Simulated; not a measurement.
# Pb2Ag2Br2O2Sb, PBE0: a self-consistent calculation at fixed positions

Program: an electronic-structure code (development build), plane waves with its own PAW datasets. The cell is a crystal's, with a point defect. It was generated, and needn't be a real material.

## Input

Lengths are in Å, energies in eV and positions fractional. Keys for the starting density, mixing and convergence are left out.

```yaml
crystal:
  lattice:
    - [4.209283, 0.005716, -0.047701]
    - [0.005716, 4.268593, -0.036645]
    - [-0.132642, -0.101898, 11.553258]
  atoms:
    - { symbol: Pb, position: [0.276347, 0.289573, 0.869827] }
    - { symbol: Pb, position: [0.740367, 0.755777, 0.110514] }
    - { symbol: Ag, position: [0.239155, 0.2346, 0.331479] }
    - { symbol: Ag, position: [0.7348, 0.722133, 0.666218] }
    - { symbol: Br, position: [0.195158, 0.290775, 0.601446] }
    - { symbol: Br, position: [0.764485, 0.736593, 0.402791] }
    - { symbol: O, position: [0.709717, 0.241702, 0.005829] }
    - { symbol: O, position: [0.26239, 0.739246, 0.998322] }
    - { symbol: Sb, position: [0.538081, 0.817734, 0.858848] }
kpoints:
  mp_grid: { grid: [3, 3, 1], shift: [0, 0, 0] }
magnetization:
  spin_polarized: false
scf:
  occupations: { method: cold, width: 0.0351 }
hamiltonian:
  pseudopotentials: { kind: paw }
  xc: pbe0
total_charge: 2
basis:
  ecutwfc: 420
```

## Result

The hybrid ran on the mesh above. Its free energy and density were then corrected to a 4×4×2 mesh, by adding the change that a PBE run showed between the two meshes.

- Free energy: -52202.0099 eV per cell, -5800.2233 eV per atom (its zero depends on the PAW datasets)
- Valence electrons: 105
- k-points at the start of the run: 5
- Spin: not polarised

Electrons near each atom are the smooth valence density's integral over a sphere (radii in Å: Pb 1.40, Ag 1.40, Br 1.40, O 0.95, Sb 1.40). The spheres may overlap, only waves up to 11 Å⁻¹ are summed, and the values aren't ionic charges.

| Atom | Electrons |
|---|---|
| Pb 1 | 12.21 |
| Pb 2 | 11.73 |
| Ag 3 | 17.64 |
| Ag 4 | 17.89 |
| Br 5 | 5.91 |
| Br 6 | 5.86 |
| O 7 | 5.50 |
| O 8 | 5.63 |
| Sb 9 | 13.54 |

Long-wave Fourier components of the smooth valence density, as its integral over the cell times exp(-iG·r), in electrons:

| h k l | d, Å | Re | Im |
|---|---|---|---|
| 0 0 1 | 11.550 | 11.0 | 12.1 |
| 0 0 2 | 5.775 | -3.45 | 11.9 |
| 0 1 0 | 4.268 | -0.29 | 10.3 |
| 1 0 0 | 4.208 | -13.1 | 2.73 |
| 0 1 -1 | 4.026 | 18.9 | 9.29 |
| 1 0 -1 | 3.983 | -1.21 | 12.2 |
| 0 1 1 | 3.981 | -12.6 | 4.40 |
| 1 0 1 | 3.925 | -20.6 | -8.31 |
| 0 0 3 | 3.850 | 21.0 | 2.60 |
| 0 1 -2 | 3.461 | -24.7 | -4.60 |
| 1 0 -2 | 3.439 | -30.9 | 11.0 |
| 0 1 2 | 3.404 | 23.5 | 6.10 |
| 1 0 2 | 3.365 | 32.5 | -6.94 |
| 1 1 0 | 3.000 | -41.2 | -8.48 |

This state isn't known to be the ground state.
